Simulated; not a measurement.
# F6NiCr, r2SCAN +U: a self-consistent calculation at fixed positions

Program: an electronic-structure code (development build), plane waves with its own PAW datasets. The cell is a known structure type with other elements put in, at an estimated volume. It was generated, and needn't be a real material.

## Input

Lengths are in Å, energies in eV and positions fractional. Keys for the starting density, mixing and convergence are left out.

```yaml
crystal:
  lattice:
    - [5.04168076, 0.0, 0.0]
    - [-2.52084089, 4.366225, 0.0]
    - [0.0, -2.91081329, 4.69830209]
  atoms:
    - { symbol: F, position: [0.239, 0.888, 0.76] }
    - { symbol: F, position: [0.872, 0.111, 0.76] }
    - { symbol: F, position: [0.649, 0.521, 0.76] }
    - { symbol: F, position: [0.761, 0.112, 0.24] }
    - { symbol: F, position: [0.128, 0.889, 0.24] }
    - { symbol: F, position: [0.351, 0.479, 0.24] }
    - { symbol: Ni, position: [0.0, 0.0, 0.0] }
    - { symbol: Cr, position: [0.5, 0.0, 0.5] }
kpoints:
  mp_grid: { grid: [4, 5, 4], shift: [0.5, 0.5, 0.0] }
magnetization:
  spin_polarized: true
scf:
  occupations: { method: fermi_dirac }
hamiltonian:
  pseudopotentials: { kind: paw }
  xc: r2scan
  hubbard: { projectors: atomic, sites: [{ species: Cr, l: d, u_eff: 4.24 }] }
basis:
  ecutwfc: 500
```

## Result

- Free energy: -14085.5936 eV per cell, -1760.6992 eV per atom (its zero depends on the PAW datasets)
- Energy extrapolated to zero smearing: -14085.5887 eV per cell
- Valence electrons: 74
- k-points at the start of the run: 40
- Spin: collinear
- Total spin moment of the cell: about 6.0 μB

Electrons near each atom are the smooth valence density's integral over a sphere (radii in Å: F 0.96, Ni 1.38, Cr 1.40). The spheres may overlap, only waves up to 11 Å⁻¹ are summed, and the values aren't ionic charges. The spin moments are the program's own, from other spheres that don't overlap.

| Atom | Electrons | Spin moment, μB |
|---|---|---|
| F 1 | 6.74 | 0.09 |
| F 2 | 6.74 | 0.09 |
| F 3 | 6.74 | 0.09 |
| F 4 | 6.74 | 0.09 |
| F 5 | 6.74 | 0.09 |
| F 6 | 6.74 | 0.09 |
| Ni 7 | 18.33 | 2.18 |
| Cr 8 | 13.15 | 2.65 |

Eigenvalues of the Hubbard occupation matrices (spin up; spin down):

- Cr 8 3d: 0.38 0.38 0.97 0.97 0.97; 0.10 0.10 0.11 0.27 0.27

Long-wave Fourier components of the smooth valence density, as its integral over the cell times exp(-iG·r), in electrons:

| h k l | d, Å | Re | Im |
|---|---|---|---|
| 0 0 1 | 4.698 | 6.62 | 0.00 |
| 1 -1 0 | 4.171 | 6.28 | 0.00 |
| 0 1 -1 | 4.171 | 6.28 | 0.00 |
| 1 0 0 | 4.171 | 6.28 | 0.00 |
| 1 -1 1 | 3.712 | 30.8 | 0.00 |
| 0 1 0 | 3.712 | 30.8 | 0.00 |
| 1 0 -1 | 3.712 | 30.8 | 0.00 |
| 0 1 -2 | 2.742 | 15.8 | 0.00 |
| 1 -1 -1 | 2.742 | 15.8 | 0.00 |
| 1 0 1 | 2.742 | 15.8 | 0.00 |
| 1 -2 1 | 2.521 | 6.96 | 0.00 |
| 2 -1 0 | 2.521 | 6.96 | 0.00 |
| 1 1 -1 | 2.521 | 6.96 | 0.00 |
| 1 0 -2 | 2.368 | 2.99 | 0.00 |

This state isn't known to be the ground state.
